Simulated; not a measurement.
# In2S4Cd, PBE: a self-consistent calculation at fixed positions

Program: an electronic-structure code (development build), plane waves with its own PAW datasets. The cell is a known structure type with other elements put in, at an estimated volume. It was generated, and needn't be a real material.

## Input

Lengths are in Å, energies in eV and positions fractional. Keys for the starting density, mixing and convergence are left out.

```yaml
crystal:
  lattice:
    - [0.0, 5.264574, 0.0]
    - [5.264574, 0.0, 0.0]
    - [2.632287, 2.632287, -5.092478]
  atoms:
    - { symbol: In, position: [0.75, 0.25, 0.5] }
    - { symbol: S, position: [0.3738, 0.4384, 0.7104] }
    - { symbol: S, position: [0.5616, 0.0842, 0.2896] }
    - { symbol: S, position: [0.9158, 0.8512, 0.7104] }
    - { symbol: S, position: [0.1488, 0.6262, 0.2896] }
    - { symbol: In, position: [0.5, 0.5, 0.0] }
    - { symbol: Cd, position: [0.0, 0.0, 0.0] }
kpoints:
  mp_grid: { grid: [4, 4, 4], shift: [0.0, 0.0, 0.5] }
magnetization:
  spin_polarized: false
scf:
  occupations: { method: gaussian, width: 0.0291 }
  lower_state_search: "off"
hamiltonian:
  pseudopotentials: { kind: paw }
  xc: pbe
basis:
  ecutwfc: 420
```

## Result

- Free energy: -23060.4326 eV per cell, -3294.3475 eV per atom (its zero depends on the PAW datasets)
- Energy extrapolated to zero smearing: -23060.4326 eV per cell
- Valence electrons: 70
- k-points at the start of the run: 12
- Spin: not polarised

Electrons near each atom are the smooth valence density's integral over a sphere (radii in Å: In 1.40, S 1.32, Cd 1.40). The spheres may overlap, only waves up to 11 Å⁻¹ are summed, and the values aren't ionic charges.

| Atom | Electrons |
|---|---|
| In 1 | 11.83 |
| S 2 | 5.53 |
| S 3 | 5.53 |
| S 4 | 5.53 |
| S 5 | 5.53 |
| In 6 | 11.95 |
| Cd 7 | 18.95 |

Long-wave Fourier components of the smooth valence density, as the integral over the cell of the density times exp(-iG·r), in electrons:

| h k l | d, Å | Re | Im |
|---|---|---|---|
| 0 0 1 | 5.093 | 12.6 | 0.00 |
| 0 1 0 | 4.677 | 5.89 | -7.23 |
| 0 1 1 | 4.677 | 5.89 | 7.23 |
| 1 0 0 | 4.677 | 5.89 | 7.23 |
| 1 0 1 | 4.677 | 5.89 | -7.23 |
| 1 1 1 | 3.723 | 14.7 | 0.00 |
| 1 -1 0 | 3.723 | 14.7 | 0.00 |
| 1 1 0 | 3.005 | 28.7 | 10.0 |
| 1 1 2 | 3.005 | 28.7 | -10.0 |
| 1 -1 1 | 3.005 | 28.7 | 10.0 |
| 1 -1 -1 | 3.005 | 28.7 | -10.0 |
| 0 1 2 | 2.853 | 6.43 | -7.93 |
| 0 1 -1 | 2.853 | 6.43 | 7.93 |
| 1 0 2 | 2.853 | 6.43 | 7.93 |

This state isn't known to be the ground state.
